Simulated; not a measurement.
# O6Au4, a composed functional: a self-consistent calculation at fixed positions

Program: an electronic-structure code (development build), plane waves with its own PAW datasets. The cell is strained, with displaced atoms. It was generated, and needn't be a real material.

## Input

Lengths are in Å, energies in eV and positions fractional. Keys for the starting density, mixing and convergence are left out.

```yaml
crystal:
  lattice:
    - [-0.07766, 0.005865, 3.881741]
    - [-0.071451, -5.175866, 1.932833]
    - [6.256472, 0.036842, -2.070645]
  atoms:
    - { symbol: O, position: [0.826708, 0.992493, 0.984903] }
    - { symbol: O, position: [0.504617, 0.534018, 0.514006] }
    - { symbol: O, position: [0.962525, 0.535776, 0.201045] }
    - { symbol: O, position: [0.310477, 0.469038, 0.841865] }
    - { symbol: O, position: [0.553443, 0.015337, 0.329468] }
    - { symbol: O, position: [0.281842, 0.947403, 0.660519] }
    - { symbol: Au, position: [0.590689, 0.749482, 0.899814] }
    - { symbol: Au, position: [0.432772, 0.236594, 0.074346] }
    - { symbol: Au, position: [0.415143, 0.2341, 0.574717] }
    - { symbol: Au, position: [0.075525, 0.761728, 0.409762] }
kpoints:
  mp_grid: { grid: [5, 4, 3], shift: [0.0, 0.5, 0.0] }
magnetization:
  spin_polarized: false
scf:
  occupations: { method: fermi_dirac }
  lower_state_search: "off"
hamiltonian:
  pseudopotentials: { kind: paw }
  xc: { exchange: slater, correlation: lda }
basis:
  ecutwfc: 420
```

## Result

- Free energy: -54773.8231 eV per cell, -5477.3823 eV per atom (its zero depends on the PAW datasets)
- Energy extrapolated to zero smearing: -54773.8214 eV per cell
- Valence electrons: 112
- k-points at the start of the run: 30
- Spin: not polarised

Electrons near each atom are the smooth valence density's integral over a sphere (radii in Å: O 0.95, Au 1.40). The spheres may overlap, only waves up to 11 Å⁻¹ are summed, and the values aren't ionic charges.

| Atom | Electrons |
|---|---|
| O 1 | 5.77 |
| O 2 | 5.94 |
| O 3 | 5.69 |
| O 4 | 5.61 |
| O 5 | 5.70 |
| O 6 | 5.84 |
| Au 7 | 18.55 |
| Au 8 | 18.29 |
| Au 9 | 18.23 |
| Au 10 | 19.43 |

Long-wave Fourier components of the smooth valence density, as the integral over the cell of the density times exp(-iG·r), in electrons:

| h k l | d, Å | Re | Im |
|---|---|---|---|
| 0 0 1 | 6.213 | -1.47 | 1.09 |
| 0 1 0 | 5.178 | 4.01 | 2.84 |
| 0 1 -1 | 4.003 | 0.56 | -1.86 |
| 0 1 1 | 3.953 | -0.95 | -2.36 |
| 1 1 -1 | 3.524 | -26.1 | -9.63 |
| 1 0 -1 | 3.523 | -12.1 | 30.7 |
| 1 0 0 | 3.459 | -27.2 | -12.7 |
| 1 1 0 | 3.444 | -14.9 | 26.5 |
| 0 0 2 | 3.107 | 21.7 | 4.17 |
| 1 1 -2 | 2.789 | -1.06 | 5.86 |
| 1 0 -2 | 2.780 | -2.07 | -11.0 |
| 1 0 1 | 2.688 | -4.17 | 0.20 |
| 0 1 -2 | 2.679 | 35.6 | -3.58 |
| 1 1 1 | 2.674 | 1.76 | -4.06 |

This state isn't known to be the ground state.
